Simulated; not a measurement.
# CuZr2Sb3, r2SCAN with spin-orbit coupling: a self-consistent calculation at fixed positions

Program: an electronic-structure code (development build), plane waves with its own PAW datasets. The cell is strained, with displaced atoms. It was generated, and needn't be a real material.

## Input

Lengths are in Å, energies in eV and positions fractional. Keys for the starting density, mixing and convergence are left out.

```yaml
crystal:
  lattice:
    - [4.065716, 0.002379, -0.001181]
    - [0.002379, 4.065763, 0.000437]
    - [-0.002606, 0.000964, 8.972682]
  atoms:
    - { symbol: Cu, position: [0.946179, 0.059181, 0.990603] }
    - { symbol: Zr, position: [0.017115, 0.378721, 0.718897] }
    - { symbol: Zr, position: [0.504227, 0.150419, 0.269785] }
    - { symbol: Sb, position: [0.476291, 0.545291, 0.979321] }
    - { symbol: Sb, position: [0.960148, 0.492841, 0.356098] }
    - { symbol: Sb, position: [0.497934, 0.021414, 0.609607] }
kpoints:
  mp_grid: { grid: [5, 5, 2], shift: [0.0, 0.0, 0.0] }
magnetization:
  noncollinear: true
  spin_orbit: true
scf:
  occupations: { method: fermi_dirac }
hamiltonian:
  pseudopotentials: { kind: paw_fr }
  xc: r2scan
basis:
  ecutwfc: 500
```

## Result

- Free energy: -34474.6604 eV per cell, -5745.7767 eV per atom (its zero depends on the PAW datasets)
- Energy extrapolated to zero smearing: -34474.6115 eV per cell
- Valence electrons: 88
- k-points at the start of the run: 26
- Spin: spinor wavefunctions, with every site's spin moment under 0.01 μB

Electrons near each atom are the smooth valence density's integral over a sphere (radii in Å: Cu 1.40, Zr 1.40, Sb 1.40). The spheres may overlap, only waves up to 11 Å⁻¹ are summed, and the values aren't ionic charges.

| Atom | Electrons |
|---|---|
| Cu 1 | 18.34 |
| Zr 2 | 9.97 |
| Zr 3 | 10.09 |
| Sb 4 | 13.09 |
| Sb 5 | 13.40 |
| Sb 6 | 13.33 |

Long-wave Fourier components of the smooth valence density, as its integral over the cell times exp(-iG·r), in electrons:

| h k l | d, Å | Re | Im |
|---|---|---|---|
| 0 0 1 | 8.973 | 9.26 | 0.67 |
| 0 0 2 | 4.486 | 11.3 | 3.71 |
| 0 1 0 | 4.066 | 3.44 | -16.7 |
| 1 0 0 | 4.066 | 4.06 | 5.73 |
| 1 0 -1 | 3.704 | 3.04 | 3.14 |
| 0 1 1 | 3.704 | 3.28 | 5.32 |
| 0 1 -1 | 3.703 | 4.22 | -4.88 |
| 1 0 1 | 3.703 | 9.04 | 1.58 |
| 1 0 -2 | 3.014 | 4.51 | -9.47 |
| 0 1 2 | 3.013 | 8.52 | -10.0 |
| 0 1 -2 | 3.012 | 10.9 | 21.0 |
| 1 0 2 | 3.012 | -1.07 | 16.3 |
| 0 0 3 | 2.991 | 40.3 | 10.7 |
| 1 1 0 | 2.877 | -1.39 | -1.87 |

This state isn't known to be the ground state.
